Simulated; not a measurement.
# K8P8Na4In4, r2SCAN: a self-consistent calculation at fixed positions

Program: an electronic-structure code (development build), plane waves with its own PAW datasets. The cell is a slab in vacuum. It was generated, and needn't be a real material.

## Input

Lengths are in Å, energies in eV and positions fractional. Keys for the starting density, mixing and convergence are left out.

```yaml
crystal:
  lattice:
    - [6.656841, 0.0, 0.0]
    - [0.345521, -6.710408, 0.0]
    - [0.0, 0.0, 30.51852396]
  atoms:
    - { symbol: K, position: [0.761784, 0.50585, 0.44220529] }
    - { symbol: K, position: [0.344699, 0.946996, 0.67564378] }
    - { symbol: K, position: [0.851287, 0.961932, 0.36814618] }
    - { symbol: K, position: [0.295738, 0.536066, 0.60815084] }
    - { symbol: K, position: [0.297595, 0.464448, 0.36861742] }
    - { symbol: K, position: [0.792567, 0.08536, 0.6152035] }
    - { symbol: K, position: [0.340506, 0.985979, 0.43563403] }
    - { symbol: K, position: [0.786895, 0.50843, 0.67061405] }
    - { symbol: P, position: [0.774117, 0.469686, 0.33378397] }
    - { symbol: P, position: [0.258664, 0.992351, 0.57552911] }
    - { symbol: P, position: [0.859574, 0.931307, 0.47381773] }
    - { symbol: P, position: [0.343317, 0.484684, 0.70421893] }
    - { symbol: P, position: [0.241996, 0.421745, 0.47204168] }
    - { symbol: P, position: [0.799569, 0.064144, 0.72148063] }
    - { symbol: P, position: [0.321537, 0.96151, 0.32772898] }
    - { symbol: P, position: [0.845207, 0.467464, 0.55845257] }
    - { symbol: Na, position: [0.055585, 0.202365, 0.28944798] }
    - { symbol: Na, position: [0.601136, 0.726277, 0.52092018] }
    - { symbol: Na, position: [0.052721, 0.663605, 0.28078772] }
    - { symbol: Na, position: [0.540632, 0.230283, 0.52660777] }
    - { symbol: In, position: [0.550068, 0.677747, 0.27890348] }
    - { symbol: In, position: [0.052074, 0.229525, 0.5113385] }
    - { symbol: In, position: [0.534993, 0.217922, 0.27851937] }
    - { symbol: In, position: [0.054574, 0.753187, 0.51162313] }
kpoints:
  mp_grid: { grid: [3, 3, 1], shift: [0.5, 0.5, 0.0] }
magnetization:
  spin_polarized: false
scf:
  occupations: { method: fermi_dirac, width: 0.033 }
  lower_state_search: "off"
hamiltonian:
  pseudopotentials: { kind: paw }
  xc: r2scan
efield:
  axis: 3
  dipole_correction: true
basis:
  ecutwfc: 500
```

## Result

- Free energy: -46815.1003 eV per cell, -1950.6292 eV per atom (its zero depends on the PAW datasets)
- Energy extrapolated to zero smearing: -46815.0600 eV per cell
- Valence electrons: 200
- k-points at the start of the run: 5
- Spin: not polarised

Electrons near each atom are the smooth valence density's integral over a sphere (radii in Å: K 1.40, P 1.39, Na 1.40, In 1.40). The spheres may overlap, only waves up to 11 Å⁻¹ are summed, and the values aren't ionic charges.

| Atom | Electrons |
|---|---|
| K 1 | 7.87 |
| K 2 | 7.83 |
| K 3 | 7.84 |
| K 4 | 7.87 |
| K 5 | 7.85 |
| K 6 | 7.85 |
| K 7 | 7.85 |
| K 8 | 7.83 |
| P 9 | 4.37 |
| P 10 | 4.28 |
| P 11 | 4.92 |
| P 12 | 3.97 |
| P 13 | 4.67 |
| P 14 | 3.87 |
| P 15 | 4.35 |
| P 16 | 4.50 |
| Na 17 | 8.34 |
| Na 18 | 8.41 |
| Na 19 | 8.24 |
| Na 20 | 8.33 |
| In 21 | 11.38 |
| In 22 | 11.73 |
| In 23 | 11.35 |
| In 24 | 11.77 |

Long-wave Fourier components of the smooth valence density, as its integral over the cell times exp(-iG·r), in electrons:

| h k l | d, Å | Re | Im |
|---|---|---|---|
| 0 0 1 | 30.518 | -128 | -27.5 |
| 0 0 2 | 15.259 | 8.24 | 5.64 |
| 0 0 3 | 10.173 | 19.3 | 31.8 |
| 0 0 4 | 7.630 | 35.9 | -26.0 |
| 0 1 0 | 6.710 | -4.67 | -2.79 |
| 1 0 0 | 6.648 | -0.94 | 0.35 |
| 0 1 1 | 6.554 | 1.86 | 5.01 |
| 0 1 -1 | 6.554 | 0.95 | -2.68 |
| 1 0 1 | 6.496 | -8.86 | 4.97 |
| 1 0 -1 | 6.496 | -5.97 | -2.57 |
| 0 1 2 | 6.143 | 2.42 | 1.44 |
| 0 1 -2 | 6.143 | 4.48 | 1.21 |
| 0 0 5 | 6.104 | -60.1 | -9.54 |
| 1 0 2 | 6.095 | 19.6 | -0.87 |

This state isn't known to be the ground state.
